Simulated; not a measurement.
# Ca2Al4, PBE: a self-consistent calculation at fixed positions

Program: an electronic-structure code (development build), plane waves with its own PAW datasets. The cell is strained, with displaced atoms. It was generated, and needn't be a real material.

## Input

Lengths are in Å, energies in eV and positions fractional. Keys for the starting density, mixing and convergence are left out.

```yaml
crystal:
  lattice:
    - [0.002117, 4.027216, 4.00969]
    - [4.026708, 0.001369, 4.010438]
    - [4.027584, 4.02884, 0.000493]
  atoms:
    - { symbol: Ca, position: [0.164606, 0.099264, 0.137533] }
    - { symbol: Ca, position: [0.85979, 0.845548, 0.898607] }
    - { symbol: Al, position: [0.508985, 0.496468, 0.473654] }
    - { symbol: Al, position: [0.034486, 0.449656, 0.524917] }
    - { symbol: Al, position: [0.500808, 0.47811, 0.970515] }
    - { symbol: Al, position: [0.484512, 0.981602, 0.483911] }
kpoints:
  mp_grid: { grid: [4, 4, 4], shift: [0.5, 0.5, 0.0] }
magnetization:
  spin_polarized: false
scf:
  occupations: { method: fermi_dirac }
  lower_state_search: "off"
hamiltonian:
  pseudopotentials: { kind: paw }
  xc: pbe
basis:
  ecutwfc: 420
```

## Result

- Free energy: -5785.2514 eV per cell, -964.2086 eV per atom (its zero depends on the PAW datasets)
- Energy extrapolated to zero smearing: -5785.2041 eV per cell
- Valence electrons: 32
- k-points at the start of the run: 32
- Spin: not polarised

Electrons near each atom are the smooth valence density's integral over a sphere (radii in Å: Ca 1.40, Al 1.40). The spheres may overlap, only waves up to 11 Å⁻¹ are summed, and the values aren't ionic charges.

| Atom | Electrons |
|---|---|
| Ca 1 | 8.53 |
| Ca 2 | 8.51 |
| Al 3 | 2.06 |
| Al 4 | 2.04 |
| Al 5 | 2.03 |
| Al 6 | 2.07 |

Long-wave Fourier components of the smooth valence density, as the integral over the cell of the density times exp(-iG·r), in electrons:

| h k l | d, Å | Re | Im |
|---|---|---|---|
| 1 1 1 | 4.645 | -9.09 | 0.92 |
| 0 0 1 | 4.644 | 7.78 | -1.14 |
| 0 1 0 | 4.643 | 7.28 | 1.25 |
| 1 0 0 | 4.641 | 5.42 | -1.08 |
| 1 0 1 | 4.027 | -1.80 | 1.02 |
| 0 1 1 | 4.026 | 0.38 | -0.23 |
| 1 1 0 | 4.010 | -2.51 | -0.54 |
| 1 1 2 | 2.848 | -10.5 | 1.63 |
| 1 -1 0 | 2.846 | 10.3 | -2.47 |
| 0 1 -1 | 2.842 | 10.1 | 3.17 |
| 1 2 1 | 2.841 | -10.3 | -1.67 |
| 2 1 1 | 2.841 | -9.98 | 0.56 |
| 1 0 -1 | 2.841 | 10.4 | 0.41 |
| 2 1 2 | 2.428 | -4.50 | 0.91 |

This state isn't known to be the ground state.
